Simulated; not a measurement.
# Y2Pd6, PBE: a self-consistent calculation at fixed positions

Program: an electronic-structure code (development build), plane waves with its own PAW datasets. The cell is disordered. It was generated, and needn't be a real material.

## Input

Lengths are in Å, energies in eV and positions fractional. Keys for the starting density, mixing and convergence are left out.

```yaml
crystal:
  lattice:
    - [5.438137, -0.696731, -0.051862]
    - [0.790803, 5.077071, -0.966303]
    - [0.60414, -0.384177, 5.471351]
  atoms:
    - { symbol: "Y", position: [0.165192, 0.088123, 0.304424] }
    - { symbol: "Y", position: [0.245652, 0.341801, 0.853175] }
    - { symbol: Pd, position: [0.987768, 0.601093, 0.32357] }
    - { symbol: Pd, position: [0.762814, 0.333668, 0.662664] }
    - { symbol: Pd, position: [0.667061, 0.954184, 0.313613] }
    - { symbol: Pd, position: [0.798059, 0.827327, 0.808753] }
    - { symbol: Pd, position: [0.654166, 0.343422, 0.12157] }
    - { symbol: Pd, position: [0.456891, 0.63777, 0.532342] }
kpoints:
  mp_grid: { grid: [4, 4, 4], shift: [0.0, 0.5, 0.0] }
magnetization:
  spin_polarized: false
scf:
  occupations: { method: fermi_dirac }
  lower_state_search: "off"
hamiltonian:
  pseudopotentials: { kind: paw }
  xc: pbe
basis:
  ecutwfc: 420
```

## Result

- Free energy: -49535.7776 eV per cell, -6191.9722 eV per atom (its zero depends on the PAW datasets)
- Energy extrapolated to zero smearing: -49535.6915 eV per cell
- Valence electrons: 130
- k-points at the start of the run: 32
- Spin: not polarised

Electrons near each atom are the smooth valence density's integral over a sphere (radii in Å: Y 1.40, Pd 1.40). The spheres may overlap, only waves up to 11 Å⁻¹ are summed, and the values aren't ionic charges.

| Atom | Electrons |
|---|---|
| Y 1 | 9.00 |
| Y 2 | 8.95 |
| Pd 3 | 17.49 |
| Pd 4 | 17.56 |
| Pd 5 | 17.55 |
| Pd 6 | 17.22 |
| Pd 7 | 17.49 |
| Pd 8 | 17.43 |

Long-wave Fourier components of the smooth valence density, as its integral over the cell times exp(-iG·r), in electrons:

| h k l | d, Å | Re | Im |
|---|---|---|---|
| 1 0 0 | 5.442 | -5.72 | 38.4 |
| 0 0 1 | 5.327 | -17.3 | -9.29 |
| 0 1 0 | 5.075 | -14.2 | 1.67 |
| 0 1 -1 | 4.211 | 4.05 | -8.50 |
| 1 0 1 | 4.053 | 0.12 | 0.63 |
| 1 1 0 | 3.819 | -0.65 | 8.11 |
| 1 -1 0 | 3.613 | -0.68 | 1.46 |
| 1 0 -1 | 3.600 | 7.07 | 3.65 |
| 1 -1 1 | 3.409 | -0.83 | 2.20 |
| 0 1 1 | 3.302 | 5.16 | -19.7 |
| 1 1 -1 | 3.257 | -9.77 | 3.26 |
| 1 1 1 | 2.970 | 1.26 | 17.9 |
| 2 0 0 | 2.721 | -15.5 | -8.57 |
| 1 -1 -1 | 2.695 | 14.4 | -25.9 |

This state isn't known to be the ground state.
